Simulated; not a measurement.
# Cl8Pa2, r2SCAN: a self-consistent calculation at fixed positions

Program: an electronic-structure code (development build), plane waves with its own PAW datasets. The cell is a known structure type with other elements put in, at an estimated volume, with no exact symmetry. It was generated, and needn't be a real material.

## Input

Lengths are in Å, energies in eV and positions fractional. Keys for the starting density, mixing and convergence are left out.

```yaml
crystal:
  lattice:
    - [-4.23085457, 4.19962189, 3.78501]
    - [4.16957219, -4.2072942, 3.72497965]
    - [4.23014199, 4.20658161, -3.79360107]
  atoms:
    - { symbol: Cl, position: [0.37288, 0.804348, 0.57651] }
    - { symbol: Cl, position: [0.802366, 0.747234, 0.439628] }
    - { symbol: Cl, position: [0.741907, 0.805448, 0.943837] }
    - { symbol: Cl, position: [0.794704, 0.33951, 0.043069] }
    - { symbol: Cl, position: [0.652756, 0.216303, 0.442011] }
    - { symbol: Cl, position: [0.204368, 0.644663, 0.94175] }
    - { symbol: Cl, position: [0.237929, 0.175881, 0.040231] }
    - { symbol: Cl, position: [0.186879, 0.264382, 0.543526] }
    - { symbol: Pa, position: [0.109222, 0.86501, 0.238158] }
    - { symbol: Pa, position: [0.856958, 0.105971, 0.744147] }
kpoints:
  mp_grid: { grid: [3, 3, 3], shift: [0.0, 0.0, 0.0] }
magnetization:
  spin_polarized: false
scf:
  occupations: { method: gaussian, width: 0.0447 }
  lower_state_search: "off"
hamiltonian:
  pseudopotentials: { kind: paw }
  xc: r2scan
basis:
  ecutwfc: 500
```

## Result

- Free energy: -36004.2346 eV per cell, -3600.4235 eV per atom (its zero depends on the PAW datasets)
- Energy extrapolated to zero smearing: -36004.2251 eV per cell
- Valence electrons: 82
- k-points at the start of the run: 14
- Spin: not polarised

Electrons near each atom are the smooth valence density's integral over a sphere (radii in Å: Cl 1.28, Pa 1.40). The spheres may overlap, only waves up to 11 Å⁻¹ are summed, and the values aren't ionic charges.

| Atom | Electrons |
|---|---|
| Cl 1 | 6.26 |
| Cl 2 | 6.30 |
| Cl 3 | 6.31 |
| Cl 4 | 6.30 |
| Cl 5 | 6.24 |
| Cl 6 | 6.26 |
| Cl 7 | 6.29 |
| Cl 8 | 6.25 |
| Pa 9 | 9.57 |
| Pa 10 | 9.64 |

Long-wave Fourier components of the smooth valence density, as its integral over the cell times exp(-iG·r), in electrons:

| h k l | d, Å | Re | Im |
|---|---|---|---|
| 1 -1 0 | 5.942 | 0.09 | 1.54 |
| 0 0 1 | 5.941 | 0.86 | 1.18 |
| 1 0 -1 | 5.644 | 12.2 | 0.77 |
| 0 1 -1 | 5.606 | -9.52 | -0.04 |
| 1 0 0 | 5.595 | 12.9 | 2.09 |
| 0 1 0 | 5.553 | 13.6 | 0.89 |
| 1 -1 1 | 4.203 | -19.7 | -2.36 |
| 1 -1 -1 | 4.199 | 18.8 | 0.01 |
| 1 1 -1 | 3.755 | 1.10 | -0.06 |
| 1 0 -2 | 3.381 | 2.54 | -0.37 |
| 2 -1 -1 | 3.378 | -2.32 | 0.14 |
| 0 1 -2 | 3.373 | -1.27 | -1.01 |
| 2 -1 0 | 3.369 | 2.54 | -1.32 |
| 1 -2 1 | 3.354 | 0.30 | 0.13 |

This state isn't known to be the ground state.
